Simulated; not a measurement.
# WBr6RbCs, a composed functional: a self-consistent calculation at fixed positions

Program: an electronic-structure code (development build), plane waves with its own PAW datasets. The cell is a crystal's, with a point defect. It was generated, and needn't be a real material.

## Input

Lengths are in Å, energies in eV and positions fractional. Keys for the starting density, mixing and convergence are left out.

```yaml
crystal:
  lattice:
    - [0.142483, 5.315621, 5.204322]
    - [5.158331, 0.122368, 5.224437]
    - [5.19032, 5.367725, 0.090379]
  atoms:
    - { symbol: W, position: [0.010948, 0.99342, 0.996566] }
    - { symbol: Br, position: [0.765346, 0.231172, 0.237882] }
    - { symbol: Br, position: [0.231302, 0.772182, 0.23303] }
    - { symbol: Br, position: [0.231192, 0.762417, 0.771019] }
    - { symbol: Br, position: [0.772511, 0.241599, 0.757272] }
    - { symbol: Br, position: [0.240962, 0.225116, 0.766714] }
    - { symbol: Br, position: [0.764133, 0.758487, 0.237728] }
    - { symbol: Rb, position: [0.264305, 0.247763, 0.239635] }
    - { symbol: Cs, position: [0.746472, 0.753753, 0.747816] }
kpoints:
  mp_grid: { grid: [3, 3, 3], shift: [0.0, 0.5, 0.5] }
magnetization:
  spin_polarized: false
scf:
  occupations: { method: gaussian, width: 0.0299 }
  lower_state_search: "off"
hamiltonian:
  pseudopotentials: { kind: paw }
  xc: { exchange: rpw86, correlation: pbe }
total_charge: -1
basis:
  ecutwfc: 420
```

## Result

- Free energy: -36396.2203 eV per cell, -4044.0245 eV per atom (its zero depends on the PAW datasets)
- Energy extrapolated to zero smearing: -36396.2184 eV per cell
- Valence electrons: 75
- k-points at the start of the run: 14
- Spin: not polarised

Electrons near each atom are the smooth valence density's integral over a sphere (radii in Å: W 1.40, Br 1.40, Rb 1.40, Cs 1.40). The spheres may overlap, only waves up to 11 Å⁻¹ are summed, and the values aren't ionic charges.

| Atom | Electrons |
|---|---|
| W 1 | 12.84 |
| Br 2 | 6.24 |
| Br 3 | 6.26 |
| Br 4 | 6.31 |
| Br 5 | 6.20 |
| Br 6 | 6.28 |
| Br 7 | 6.22 |
| Rb 8 | 7.45 |
| Cs 9 | 6.71 |

Long-wave Fourier components of the smooth valence density, as its integral over the cell times exp(-iG·r), in electrons:

| h k l | d, Å | Re | Im |
|---|---|---|---|
| 1 1 1 | 6.121 | 15.2 | 0.41 |
| 0 0 1 | 5.980 | 15.0 | -0.27 |
| 0 1 0 | 5.934 | 15.2 | -0.01 |
| 1 0 0 | 5.899 | 14.2 | -1.24 |
| 1 0 1 | 5.278 | 9.24 | -1.27 |
| 1 1 0 | 5.168 | 9.13 | -0.42 |
| 0 1 1 | 5.100 | 9.15 | 0.57 |
| 1 1 2 | 3.730 | 10.7 | 0.75 |
| 2 1 1 | 3.717 | 10.7 | -0.71 |
| 1 2 1 | 3.669 | 10.6 | -0.98 |
| 0 1 -1 | 3.669 | 10.6 | 0.20 |
| 1 -1 0 | 3.608 | 10.4 | -1.99 |
| 1 0 -1 | 3.592 | 10.3 | -2.15 |
| 2 1 2 | 3.215 | 6.64 | -1.55 |

This state isn't known to be the ground state.
